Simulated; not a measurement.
# B8Ge4Ca2, a composed functional: a self-consistent calculation at fixed positions

Program: an electronic-structure code (development build), plane waves with its own PAW datasets. The cell is a known structure type with other elements put in, at an estimated volume, with no exact symmetry. It was generated, and needn't be a real material.

## Input

Lengths are in Å, energies in eV and positions fractional. Keys for the starting density, mixing and convergence are left out.

```yaml
crystal:
  lattice:
    - [5.46687929, -0.02191202, -0.01750903]
    - [-0.01483993, 3.71465268, 0.00772725]
    - [-1.38934663, 0.01968826, 6.80172444]
  atoms:
    - { symbol: B, position: [0.642242, 0.244846, 0.083685] }
    - { symbol: B, position: [0.345244, 0.72818, 0.917398] }
    - { symbol: B, position: [0.132111, 0.264542, 0.048053] }
    - { symbol: B, position: [0.879641, 0.737778, 0.93291] }
    - { symbol: Ge, position: [0.334072, 0.237921, 0.907494] }
    - { symbol: Ge, position: [0.646577, 0.72605, 0.115153] }
    - { symbol: Ca, position: [0.753692, 0.235462, 0.42794] }
    - { symbol: Ca, position: [0.266581, 0.754773, 0.569344] }
    - { symbol: B, position: [0.558091, 0.258625, 0.702253] }
    - { symbol: B, position: [0.471429, 0.751577, 0.309047] }
    - { symbol: B, position: [0.040557, 0.218413, 0.697599] }
    - { symbol: B, position: [0.953383, 0.743477, 0.295131] }
    - { symbol: Ge, position: [0.844648, 0.261196, 0.868398] }
    - { symbol: Ge, position: [0.157142, 0.719457, 0.119528] }
kpoints:
  mp_grid: { grid: [4, 5, 3], shift: [0.0, 0.0, 0.5] }
magnetization:
  spin_polarized: false
scf:
  occupations: { method: fermi_dirac }
  lower_state_search: "off"
hamiltonian:
  pseudopotentials: { kind: paw }
  xc: { exchange: { slater: 0.36, pbe: 0.64 }, correlation: lyp }
basis:
  ecutwfc: 420
```

## Result

- Free energy: -21782.9583 eV per cell, -1555.9256 eV per atom (its zero depends on the PAW datasets)
- Energy extrapolated to zero smearing: -21782.8867 eV per cell
- Valence electrons: 100
- k-points at the start of the run: 31
- Spin: not polarised

Electrons near each atom are the smooth valence density's integral over a sphere (radii in Å: B 1.15, Ge 1.40, Ca 1.40). The spheres may overlap, only waves up to 11 Å⁻¹ are summed, and the values aren't ionic charges.

| Atom | Electrons |
|---|---|
| B 1 | 3.67 |
| B 2 | 3.74 |
| B 3 | 4.24 |
| B 4 | 3.65 |
| Ge 5 | 15.41 |
| Ge 6 | 15.16 |
| Ca 7 | 9.19 |
| Ca 8 | 9.10 |
| B 9 | 3.12 |
| B 10 | 3.17 |
| B 11 | 3.29 |
| B 12 | 3.27 |
| Ge 13 | 15.28 |
| Ge 14 | 15.20 |

Long-wave Fourier components of the smooth valence density, as its integral over the cell times exp(-iG·r), in electrons:

| h k l | d, Å | Re | Im |
|---|---|---|---|
| 0 0 1 | 6.797 | 28.6 | -0.62 |
| 1 0 0 | 5.353 | -0.13 | -0.60 |
| 1 0 -1 | 4.695 | -5.00 | -4.22 |
| 1 0 1 | 3.843 | 4.73 | -0.55 |
| 0 1 0 | 3.715 | -3.11 | -0.24 |
| 0 0 2 | 3.399 | 12.2 | -0.32 |
| 0 1 1 | 3.265 | 21.0 | 1.45 |
| 0 1 -1 | 3.254 | -28.1 | -2.94 |
| 1 0 -2 | 3.176 | 6.76 | -6.53 |
| 1 -1 0 | 3.062 | -12.5 | 1.41 |
| 1 1 0 | 3.042 | 11.0 | -2.16 |
| 1 -1 -1 | 2.926 | 10.6 | -0.47 |
| 1 1 -1 | 2.900 | -15.0 | -1.12 |
| 2 0 -1 | 2.683 | 18.8 | -0.57 |

This state isn't known to be the ground state.
